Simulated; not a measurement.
# Nb4Si4Pt4, a composed functional: a self-consistent calculation at fixed positions

Program: an electronic-structure code (development build), plane waves with its own PAW datasets. The cell is a crystal's, with a point defect. It was generated, and needn't be a real material.

## Input

Lengths are in Å, energies in eV and positions fractional. Keys for the starting density, mixing and convergence are left out.

```yaml
crystal:
  lattice:
    - [6.501574, 0.129558, 0.186786]
    - [0.077136, 3.845293, 0.0819]
    - [0.214319, 0.157834, 7.629912]
  atoms:
    - { symbol: Nb, position: [0.04923, 0.240628, 0.172412] }
    - { symbol: Nb, position: [0.435362, 0.751342, 0.651174] }
    - { symbol: Nb, position: [0.51918, 0.294416, 0.340093] }
    - { symbol: Si, position: [0.984454, 0.774567, 0.844566] }
    - { symbol: Pt, position: [0.143217, 0.278011, 0.5702] }
    - { symbol: Pt, position: [0.351075, 0.70787, 0.057293] }
    - { symbol: Pt, position: [0.655744, 0.21256, 0.934645] }
    - { symbol: Pt, position: [0.853635, 0.701148, 0.416374] }
    - { symbol: Si, position: [0.752186, 0.234955, 0.633935] }
    - { symbol: Nb, position: [0.751095, 0.744925, 0.139403] }
    - { symbol: Si, position: [0.285753, 0.284623, 0.848912] }
    - { symbol: Si, position: [0.258998, 0.762341, 0.39696] }
kpoints:
  mp_grid: { grid: [3, 5, 3], shift: [0.5, 0.0, 0.0] }
magnetization:
  spin_polarized: false
scf:
  occupations: { method: fermi_dirac }
  lower_state_search: "off"
hamiltonian:
  pseudopotentials: { kind: paw }
  xc: { exchange: r2scan, correlation: pbesol }
basis:
  ecutwfc: 500
```

## Result

- Free energy: -71050.4791 eV per cell, -5920.8733 eV per atom (its zero depends on the PAW datasets)
- Energy extrapolated to zero smearing: -71050.3572 eV per cell
- Valence electrons: 140
- k-points at the start of the run: 23
- Spin: not polarised

Electrons near each atom are the smooth valence density's integral over a sphere (radii in Å: Nb 1.40, Si 1.40, Pt 1.40). The spheres may overlap, only waves up to 11 Å⁻¹ are summed, and the values aren't ionic charges.

| Atom | Electrons |
|---|---|
| Nb 1 | 11.31 |
| Nb 2 | 11.56 |
| Nb 3 | 11.45 |
| Si 4 | 3.15 |
| Pt 5 | 17.40 |
| Pt 6 | 17.24 |
| Pt 7 | 17.34 |
| Pt 8 | 17.44 |
| Si 9 | 3.72 |
| Nb 10 | 12.07 |
| Si 11 | 3.99 |
| Si 12 | 4.19 |

Long-wave Fourier components of the smooth valence density, as the integral over the cell of the density times exp(-iG·r), in electrons:

| h k l | d, Å | Re | Im |
|---|---|---|---|
| 0 0 1 | 7.616 | 0.21 | -14.1 |
| 1 0 0 | 6.490 | -7.21 | 2.58 |
| 1 0 1 | 5.081 | -6.04 | -0.52 |
| 1 0 -1 | 4.810 | -24.6 | 12.7 |
| 0 1 0 | 3.841 | -8.58 | -0.13 |
| 0 0 2 | 3.808 | 20.0 | -10.2 |
| 0 1 1 | 3.486 | 14.2 | 6.40 |
| 0 1 -1 | 3.375 | -2.72 | -3.24 |
| 1 0 2 | 3.367 | -24.0 | -6.52 |
| 1 1 0 | 3.362 | -4.42 | -2.82 |
| 1 -1 0 | 3.251 | 3.49 | 9.27 |
| 2 0 0 | 3.245 | -5.47 | 0.83 |
| 1 0 -2 | 3.208 | 22.0 | 3.52 |
| 1 1 1 | 3.151 | 26.8 | 10.1 |

This state isn't known to be the ground state.
